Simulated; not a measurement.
# LaO6Ba2Pd, PBE: a self-consistent calculation at fixed positions

Program: an electronic-structure code (development build), plane waves with its own PAW datasets. The cell is a known structure type with other elements put in, then strained and with its atoms displaced. It was generated, and needn't be a real material.

## Input

Lengths are in Å, energies in eV and positions fractional. Keys for the starting density, mixing and convergence are left out.

```yaml
crystal:
  lattice:
    - [3.009526, 3.085894, 4.140035]
    - [2.976499, -3.088463, 4.18229]
    - [6.058408, 0.03604, -0.01632]
  atoms:
    - { symbol: La, position: [0.497542, 0.503158, 0.997832] }
    - { symbol: O, position: [0.209364, 0.746975, 0.296789] }
    - { symbol: O, position: [0.79733, 0.249822, 0.695149] }
    - { symbol: O, position: [0.806324, 0.239659, 0.235841] }
    - { symbol: O, position: [0.200968, 0.757815, 0.760097] }
    - { symbol: Ba, position: [0.760814, 0.729554, 0.261879] }
    - { symbol: Ba, position: [0.241856, 0.260822, 0.748553] }
    - { symbol: Pd, position: [0.995582, 0.004637, 0.49523] }
    - { symbol: O, position: [0.259994, 0.183991, 0.283274] }
    - { symbol: O, position: [0.74074, 0.813581, 0.721705] }
kpoints:
  mp_grid: { grid: [4, 4, 4], shift: [0.5, 0.5, 0.5] }
magnetization:
  spin_polarized: false
scf:
  occupations: { method: fermi_dirac }
  lower_state_search: "off"
hamiltonian:
  pseudopotentials: { kind: paw }
  xc: pbe
basis:
  ecutwfc: 420
```

## Result

- Free energy: -28532.4232 eV per cell, -2853.2423 eV per atom (its zero depends on the PAW datasets)
- Energy extrapolated to zero smearing: -28532.3163 eV per cell
- Valence electrons: 85
- k-points at the start of the run: 32
- Spin: not polarised

Electrons near each atom are the smooth valence density's integral over a sphere (radii in Å: La 1.40, O 0.95, Ba 1.40, Pd 1.40). The spheres may overlap, only waves up to 11 Å⁻¹ are summed, and the values aren't ionic charges.

| Atom | Electrons |
|---|---|
| La 1 | 8.42 |
| O 2 | 5.64 |
| O 3 | 5.65 |
| O 4 | 5.63 |
| O 5 | 5.61 |
| Ba 6 | 7.36 |
| Ba 7 | 7.36 |
| Pd 8 | 18.34 |
| O 9 | 5.68 |
| O 10 | 5.68 |

Long-wave Fourier components of the smooth valence density, as its integral over the cell times exp(-iG·r), in electrons:

| h k l | d, Å | Re | Im |
|---|---|---|---|
| 0 1 0 | 4.989 | 11.2 | -0.27 |
| 1 0 0 | 4.935 | 14.2 | 0.12 |
| 0 0 1 | 4.927 | -12.8 | -0.36 |
| 1 1 1 | 4.875 | -11.7 | -0.33 |
| 1 0 1 | 4.348 | -19.9 | -1.44 |
| 0 1 1 | 4.300 | -20.0 | 0.23 |
| 1 1 0 | 4.169 | 19.5 | -0.60 |
| 1 -1 0 | 3.087 | 13.7 | 0.99 |
| 0 1 -1 | 3.034 | -14.4 | 0.64 |
| 1 1 2 | 3.029 | 13.9 | -0.21 |
| 1 0 -1 | 2.993 | -14.0 | -0.08 |
| 1 2 1 | 2.993 | -14.4 | 0.06 |
| 2 1 1 | 2.985 | -14.1 | -0.86 |
| 1 -1 1 | 2.635 | -10.0 | -0.58 |

This state isn't known to be the ground state.
